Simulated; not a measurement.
# Ba16O15P, PBE: a self-consistent calculation at fixed positions

Program: an electronic-structure code (development build), plane waves with its own PAW datasets. The cell is a crystal's, with a point defect. It was generated, and needn't be a real material.

## Input

Lengths are in Å, energies in eV and positions fractional. Keys for the starting density, mixing and convergence are left out.

```yaml
crystal:
  lattice:
    - [-5.51564678, 5.51564678, 5.51564678]
    - [5.51564678, -5.51564678, 5.51564678]
    - [5.51564678, 5.51564678, -5.51564678]
  atoms:
    - { symbol: Ba, position: [0.994135166, 0.994135166, 0.0] }
    - { symbol: Ba, position: [0.994135166, 0.25, 0.744135166] }
    - { symbol: Ba, position: [0.0, 0.5, 0.5] }
    - { symbol: Ba, position: [0.0, 0.75, 0.25] }
    - { symbol: Ba, position: [0.25, 0.994135166, 0.744135166] }
    - { symbol: Ba, position: [0.25, 0.25, 0.5] }
    - { symbol: Ba, position: [0.25, 0.505864834, 0.255864834] }
    - { symbol: Ba, position: [0.25, 0.75, 0.0] }
    - { symbol: Ba, position: [0.5, 0.0, 0.5] }
    - { symbol: Ba, position: [0.505864834, 0.25, 0.255864834] }
    - { symbol: Ba, position: [0.505864834, 0.505864834, 0.0] }
    - { symbol: Ba, position: [0.5, 0.75, 0.75] }
    - { symbol: Ba, position: [0.75, 0.0, 0.25] }
    - { symbol: Ba, position: [0.75, 0.25, 0.0] }
    - { symbol: Ba, position: [0.75, 0.5, 0.75] }
    - { symbol: Ba, position: [0.75, 0.75, 0.5] }
    - { symbol: O, position: [0.5, 0.5, 0.5] }
    - { symbol: O, position: [0.5, 0.75, 0.25] }
    - { symbol: O, position: [0.5, 0.0, 0.0] }
    - { symbol: O, position: [0.5, 0.25, 0.75] }
    - { symbol: O, position: [0.75, 0.5, 0.25] }
    - { symbol: O, position: [0.75, 0.75, 0.0] }
    - { symbol: O, position: [0.75, 0.0, 0.75] }
    - { symbol: O, position: [0.75, 0.25, 0.5] }
    - { symbol: O, position: [0.0, 0.5, 0.0] }
    - { symbol: O, position: [0.0, 0.75, 0.75] }
    - { symbol: O, position: [0.0, 0.0, 0.5] }
    - { symbol: O, position: [0.0, 0.25, 0.25] }
    - { symbol: O, position: [0.25, 0.5, 0.75] }
    - { symbol: O, position: [0.25, 0.75, 0.5] }
    - { symbol: O, position: [0.25, 0.0, 0.25] }
    - { symbol: P, position: [0.25, 0.25, 0.0], spin: 1.0 }
kpoints:
  mp_grid: { grid: [3, 3, 3], shift: [0.5, 0.5, 0.5] }
magnetization:
  spin_polarized: true
scf:
  occupations: { method: fermi_dirac }
hamiltonian:
  pseudopotentials: { kind: paw }
  xc: pbe
basis:
  ecutwfc: 420
```

## Result

- Free energy: -104496.9063 eV per cell, -3265.5283 eV per atom (its zero depends on the PAW datasets)
- Energy extrapolated to zero smearing: -104496.8148 eV per cell
- Valence electrons: 255
- k-points at the start of the run: 4
- Spin: collinear, with every site's spin moment under 0.01 μB

Electrons near each atom are the smooth valence density's integral over a sphere (radii in Å: Ba 1.40, O 0.95, P 1.39). The spheres may overlap, only waves up to 11 Å⁻¹ are summed, and the values aren't ionic charges.

| Atom | Electrons |
|---|---|
| Ba 1 | 7.48 |
| Ba 2 | 7.48 |
| Ba 3 | 7.44 |
| Ba 4 | 7.44 |
| Ba 5 | 7.48 |
| Ba 6 | 7.44 |
| Ba 7 | 7.48 |
| Ba 8 | 7.44 |
| Ba 9 | 7.44 |
| Ba 10 | 7.48 |
| Ba 11 | 7.48 |
| Ba 12 | 7.44 |
| Ba 13 | 7.44 |
| Ba 14 | 7.44 |
| Ba 15 | 7.44 |
| Ba 16 | 7.44 |
| O 17 | 5.59 |
| O 18 | 5.59 |
| O 19 | 5.59 |
| O 20 | 5.59 |
| O 21 | 5.59 |
| O 22 | 5.59 |
| O 23 | 5.59 |
| O 24 | 5.59 |
| O 25 | 5.59 |
| O 26 | 5.59 |
| O 27 | 5.59 |
| O 28 | 5.59 |
| O 29 | 5.59 |
| O 30 | 5.59 |
| O 31 | 5.59 |
| P 32 | 4.80 |

Long-wave Fourier components of the smooth valence density, as its integral over the cell times exp(-iG·r), in electrons:

| h k l | d, Å | Re | Im |
|---|---|---|---|
| 0 0 1 | 7.800 | -2.58 | 0.00 |
| 0 1 0 | 7.800 | 0.00 | 2.58 |
| 0 1 -1 | 7.800 | 0.00 | 2.58 |
| 1 0 0 | 7.800 | 0.00 | 2.58 |
| 1 0 -1 | 7.800 | 0.00 | 2.58 |
| 1 -1 0 | 7.800 | -2.58 | 0.00 |
| 1 1 -1 | 5.516 | 1.80 | 0.00 |
| 1 -1 1 | 5.516 | -1.80 | 0.00 |
| 1 -1 -1 | 5.516 | -1.80 | 0.00 |
| 0 1 1 | 4.503 | 0.00 | 2.95 |
| 0 1 -2 | 4.503 | 0.00 | 2.95 |
| 1 0 1 | 4.503 | 0.00 | 2.95 |
| 1 0 -2 | 4.503 | 0.00 | 2.95 |
| 1 -2 0 | 4.503 | 0.00 | -2.95 |

This state isn't known to be the ground state.
